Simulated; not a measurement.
# Zn2Na2Sb2, r2SCANh: a self-consistent calculation at fixed positions

Program: an electronic-structure code (development build), plane waves with its own PAW datasets. The cell is strained, with displaced atoms. It was generated, and needn't be a real material.

## Input

Lengths are in Å, energies in eV and positions fractional. Keys for the starting density, mixing and convergence are left out.

```yaml
crystal:
  lattice:
    - [4.459566, 0.016945, -0.003478]
    - [0.016945, 4.379148, -0.00607]
    - [-0.005868, -0.010239, 7.574013]
  atoms:
    - { symbol: Zn, position: [0.780353, 0.226403, 0.515745] }
    - { symbol: Zn, position: [0.214304, 0.734347, 0.506147] }
    - { symbol: Na, position: [0.227588, 0.271775, 0.174374] }
    - { symbol: Na, position: [0.769941, 0.684435, 0.841021] }
    - { symbol: Sb, position: [0.231813, 0.230019, 0.719007] }
    - { symbol: Sb, position: [0.717548, 0.763642, 0.254779] }
kpoints:
  mp_grid: { grid: [2, 3, 1], shift: [0, 0, 0] }
magnetization:
  spin_polarized: false
scf:
  occupations: { method: fermi_dirac, width: 0.0124 }
hamiltonian:
  pseudopotentials: { kind: paw }
  xc: r2scanh
basis:
  ecutwfc: 500
```

## Result

The hybrid ran on the mesh above. Its free energy and density were then corrected to a 4×4×3 mesh, by adding the change that an r2SCAN run showed between the two meshes.

- Free energy: -22627.4816 eV per cell, -3771.2469 eV per atom (its zero depends on the PAW datasets)
- Valence electrons: 72
- k-points at the start of the run: 4
- Spin: not polarised

Electrons near each atom are the smooth valence density's integral over a sphere (radii in Å: Zn 1.40, Na 1.40, Sb 1.40). The spheres may overlap, only waves up to 11 Å⁻¹ are summed, and the values aren't ionic charges.

| Atom | Electrons |
|---|---|
| Zn 1 | 11.14 |
| Zn 2 | 11.11 |
| Na 3 | 8.25 |
| Na 4 | 8.25 |
| Sb 5 | 13.27 |
| Sb 6 | 13.15 |

Long-wave Fourier components of the smooth valence density, as the integral over the cell of the density times exp(-iG·r), in electrons:

| h k l | d, Å | Re | Im |
|---|---|---|---|
| 0 0 1 | 7.574 | -17.0 | 0.80 |
| 1 0 0 | 4.460 | 5.12 | -0.08 |
| 0 1 0 | 4.379 | -1.12 | -0.45 |
| 1 0 -1 | 3.845 | -11.0 | -1.17 |
| 1 0 1 | 3.840 | 4.82 | 5.82 |
| 0 1 -1 | 3.796 | -12.3 | 2.98 |
| 0 0 2 | 3.787 | -9.03 | -5.25 |
| 0 1 1 | 3.787 | 6.78 | 0.85 |
| 1 1 0 | 3.136 | -14.6 | -2.86 |
| 1 -1 0 | 3.113 | 13.6 | 2.71 |
| 1 1 -1 | 2.901 | -23.1 | -4.84 |
| 1 1 1 | 2.895 | -18.1 | -0.87 |
| 1 0 -2 | 2.889 | 17.3 | 1.46 |
| 1 0 2 | 2.884 | -10.6 | -0.43 |

This state isn't known to be the ground state.
